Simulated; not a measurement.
# Rh3SeLu, PBE: a self-consistent calculation at fixed positions

Program: an electronic-structure code (development build), plane waves with its own PAW datasets. The cell is a known structure type with other elements put in, then strained and with its atoms displaced. It was generated, and needn't be a real material.

## Input

Lengths are in Å, energies in eV and positions fractional. Keys for the starting density, mixing and convergence are left out.

```yaml
crystal:
  lattice:
    - [4.476515, -0.052116, -0.024478]
    - [-0.052116, 4.551532, -0.094288]
    - [-0.024478, -0.094288, 4.595173]
  atoms:
    - { symbol: Rh, position: [0.010987, 0.52311, 0.515282] }
    - { symbol: Rh, position: [0.496607, 0.99566, 0.487775] }
    - { symbol: Rh, position: [0.48812, 0.498375, 0.993034] }
    - { symbol: Se, position: [0.502816, 0.480941, 0.489506] }
    - { symbol: Lu, position: [0.986437, 0.005047, 0.016833] }
kpoints:
  mp_grid: { grid: [4, 4, 4], shift: [0.5, 0.0, 0.0] }
magnetization:
  spin_polarized: false
scf:
  occupations: { method: fermi_dirac }
  lower_state_search: "off"
hamiltonian:
  pseudopotentials: { kind: paw }
  xc: pbe
basis:
  ecutwfc: 420
```

## Result

- Free energy: -39410.9568 eV per cell, -7882.1914 eV per atom (its zero depends on the PAW datasets)
- Energy extrapolated to zero smearing: -39410.8807 eV per cell
- Valence electrons: 92
- k-points at the start of the run: 32
- Spin: not polarised

Electrons near each atom are the smooth valence density's integral over a sphere (radii in Å: Rh 1.40, Se 1.40, Lu 1.40). The spheres may overlap, only waves up to 11 Å⁻¹ are summed, and the values aren't ionic charges.

| Atom | Electrons |
|---|---|
| Rh 1 | 16.48 |
| Rh 2 | 16.44 |
| Rh 3 | 16.38 |
| Se 4 | 16.31 |
| Lu 5 | 22.63 |

Long-wave Fourier components of the smooth valence density, as its integral over the cell times exp(-iG·r), in electrons:

| h k l | d, Å | Re | Im |
|---|---|---|---|
| 0 0 1 | 4.592 | -6.36 | -2.19 |
| 0 1 0 | 4.548 | -6.10 | 0.00 |
| 1 0 0 | 4.475 | -6.35 | -0.29 |
| 0 1 -1 | 3.300 | 17.8 | 2.37 |
| 1 -1 0 | 3.228 | 17.4 | 0.43 |
| 1 0 -1 | 3.224 | 17.3 | 1.13 |
| 1 0 1 | 3.187 | 17.7 | 1.82 |
| 0 1 1 | 3.166 | 16.9 | -4.80 |
| 1 1 0 | 3.153 | 17.6 | 4.90 |
| 1 -1 1 | 2.667 | 34.7 | 2.43 |
| 1 1 -1 | 2.645 | 34.2 | 1.12 |
| 1 -1 -1 | 2.615 | 33.7 | 6.49 |
| 1 1 1 | 2.556 | 32.9 | -2.92 |
| 0 0 2 | 2.296 | 46.8 | -1.42 |

This state isn't known to be the ground state.
